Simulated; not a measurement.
# F2P2S6, r2SCAN: a self-consistent calculation at fixed positions

Program: an electronic-structure code (development build), plane waves with its own PAW datasets. The cell is a known structure type with other elements put in, then strained and with its atoms displaced. It was generated, and needn't be a real material.

## Input

Lengths are in Å, energies in eV and positions fractional. Keys for the starting density, mixing and convergence are left out.

```yaml
crystal:
  lattice:
    - [5.303633, 3.463219, -0.013797]
    - [5.230746, -3.347595, 0.014187]
    - [3.597126, 0.06068, -5.086686]
  atoms:
    - { symbol: F, position: [0.237872, 0.76343, 0.002041] }
    - { symbol: F, position: [0.753238, 0.253522, 0.99878] }
    - { symbol: P, position: [0.154616, 0.161471, 0.415262] }
    - { symbol: P, position: [0.846172, 0.851338, 0.574121] }
    - { symbol: S, position: [0.783592, 0.227758, 0.488048] }
    - { symbol: S, position: [0.223135, 0.765108, 0.503388] }
    - { symbol: S, position: [0.205835, 0.191636, 0.672652] }
    - { symbol: S, position: [0.80594, 0.793417, 0.331605] }
    - { symbol: S, position: [0.322092, 0.321125, 0.060514] }
    - { symbol: S, position: [0.676502, 0.682189, 0.942435] }
kpoints:
  mp_grid: { grid: [4, 4, 4], shift: [0.5, 0.0, 0.0] }
magnetization:
  spin_polarized: false
scf:
  occupations: { method: fermi_dirac }
  lower_state_search: "off"
hamiltonian:
  pseudopotentials: { kind: paw }
  xc: r2scan
basis:
  ecutwfc: 500
```

## Result

- Free energy: -8565.9851 eV per cell, -856.5985 eV per atom (its zero depends on the PAW datasets)
- Energy extrapolated to zero smearing: -8565.8479 eV per cell
- Valence electrons: 60
- k-points at the start of the run: 32
- Spin: not polarised

Electrons near each atom are the smooth valence density's integral over a sphere (radii in Å: F 0.96, P 1.39, S 1.32). The spheres may overlap, only waves up to 11 Å⁻¹ are summed, and the values aren't ionic charges.

| Atom | Electrons |
|---|---|
| F 1 | 6.56 |
| F 2 | 6.56 |
| P 3 | 6.13 |
| P 4 | 6.17 |
| S 5 | 5.59 |
| S 6 | 5.48 |
| S 7 | 5.42 |
| S 8 | 5.48 |
| S 9 | 5.44 |
| S 10 | 5.32 |

Long-wave Fourier components of the smooth valence density, as its integral over the cell times exp(-iG·r), in electrons:

| h k l | d, Å | Re | Im |
|---|---|---|---|
| 1 0 0 | 5.373 | 5.16 | -0.16 |
| 0 1 0 | 5.306 | 4.44 | 0.01 |
| 0 0 1 | 5.087 | 2.27 | -0.51 |
| 1 1 1 | 5.003 | 8.79 | -0.56 |
| 1 0 1 | 4.641 | -6.69 | -0.42 |
| 0 1 1 | 4.552 | -6.63 | 0.19 |
| 1 1 0 | 4.300 | 6.94 | -0.22 |
| 1 -1 0 | 3.405 | -0.97 | -0.93 |
| 0 1 -1 | 3.161 | -6.19 | -0.31 |
| 1 0 -1 | 3.160 | -6.81 | 0.18 |
| 2 1 1 | 3.148 | 6.93 | -0.05 |
| 1 1 2 | 3.114 | 18.3 | 0.02 |
| 1 2 1 | 3.093 | 7.14 | -0.35 |
| 2 0 1 | 2.846 | -3.63 | -0.98 |

This state isn't known to be the ground state.
